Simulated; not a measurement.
# Au4Ba4Sb4, PBE: a self-consistent calculation at fixed positions

Program: an electronic-structure code (development build), plane waves with its own PAW datasets. The cell is disordered. It was generated, and needn't be a real material.

## Input

Lengths are in Å, energies in eV and positions fractional. Keys for the starting density, mixing and convergence are left out.

```yaml
crystal:
  lattice:
    - [8.828865, 0.398642, -0.230745]
    - [-0.095887, 6.507019, 1.165948]
    - [0.14146, 0.355851, 6.524587]
  atoms:
    - { symbol: Au, position: [0.51035, 0.908535, 0.250028] }
    - { symbol: Au, position: [0.174343, 0.762245, 0.146703] }
    - { symbol: Au, position: [0.028708, 0.432977, 0.410427] }
    - { symbol: Au, position: [0.203037, 0.132351, 0.276075] }
    - { symbol: Ba, position: [0.464953, 0.406288, 0.99685] }
    - { symbol: Ba, position: [0.873857, 0.892602, 0.383848] }
    - { symbol: Ba, position: [0.670237, 0.352639, 0.509963] }
    - { symbol: Ba, position: [0.372226, 0.965884, 0.731319] }
    - { symbol: Sb, position: [0.956921, 0.178904, 0.829676] }
    - { symbol: Sb, position: [0.114663, 0.543318, 0.837058] }
    - { symbol: Sb, position: [0.330617, 0.565231, 0.515256] }
    - { symbol: Sb, position: [0.718435, 0.896342, 0.924671] }
kpoints:
  mp_grid: { grid: [2, 3, 3], shift: [0.5, 0.5, 0.5] }
magnetization:
  spin_polarized: false
scf:
  occupations: { method: fermi_dirac }
  lower_state_search: "off"
hamiltonian:
  pseudopotentials: { kind: paw }
  xc: pbe
basis:
  ecutwfc: 420
```

## Result

- Free energy: -102337.6325 eV per cell, -8528.1360 eV per atom (its zero depends on the PAW datasets)
- Energy extrapolated to zero smearing: -102337.5282 eV per cell
- Valence electrons: 176
- k-points at the start of the run: 9
- Spin: not polarised

Electrons near each atom are the smooth valence density's integral over a sphere (radii in Å: Au 1.40, Ba 1.40, Sb 1.40). The spheres may overlap, only waves up to 11 Å⁻¹ are summed, and the values aren't ionic charges.

| Atom | Electrons |
|---|---|
| Au 1 | 17.79 |
| Au 2 | 17.85 |
| Au 3 | 17.83 |
| Au 4 | 17.80 |
| Ba 5 | 7.42 |
| Ba 6 | 7.40 |
| Ba 7 | 7.43 |
| Ba 8 | 7.43 |
| Sb 9 | 13.09 |
| Sb 10 | 13.12 |
| Sb 11 | 13.19 |
| Sb 12 | 13.16 |

Long-wave Fourier components of the smooth valence density, as the integral over the cell of the density times exp(-iG·r), in electrons:

| h k l | d, Å | Re | Im |
|---|---|---|---|
| 1 0 0 | 8.838 | 15.1 | -33.5 |
| 0 1 0 | 6.433 | 5.59 | 7.70 |
| 0 0 1 | 6.361 | -1.62 | -23.3 |
| 1 1 0 | 5.268 | -13.0 | 2.24 |
| 1 0 -1 | 5.183 | 18.4 | -0.69 |
| 0 1 1 | 5.153 | 32.5 | -3.00 |
| 1 0 1 | 5.144 | -21.4 | 10.7 |
| 1 -1 0 | 5.137 | -23.0 | 32.7 |
| 1 1 1 | 4.480 | -9.71 | 23.7 |
| 1 -1 -1 | 4.423 | 18.7 | -4.26 |
| 2 0 0 | 4.419 | 4.35 | -18.8 |
| 0 1 -1 | 4.079 | 10.2 | 28.0 |
| 1 1 -1 | 3.735 | 16.8 | -2.48 |
| 2 1 0 | 3.688 | -5.79 | -6.94 |

This state isn't known to be the ground state.
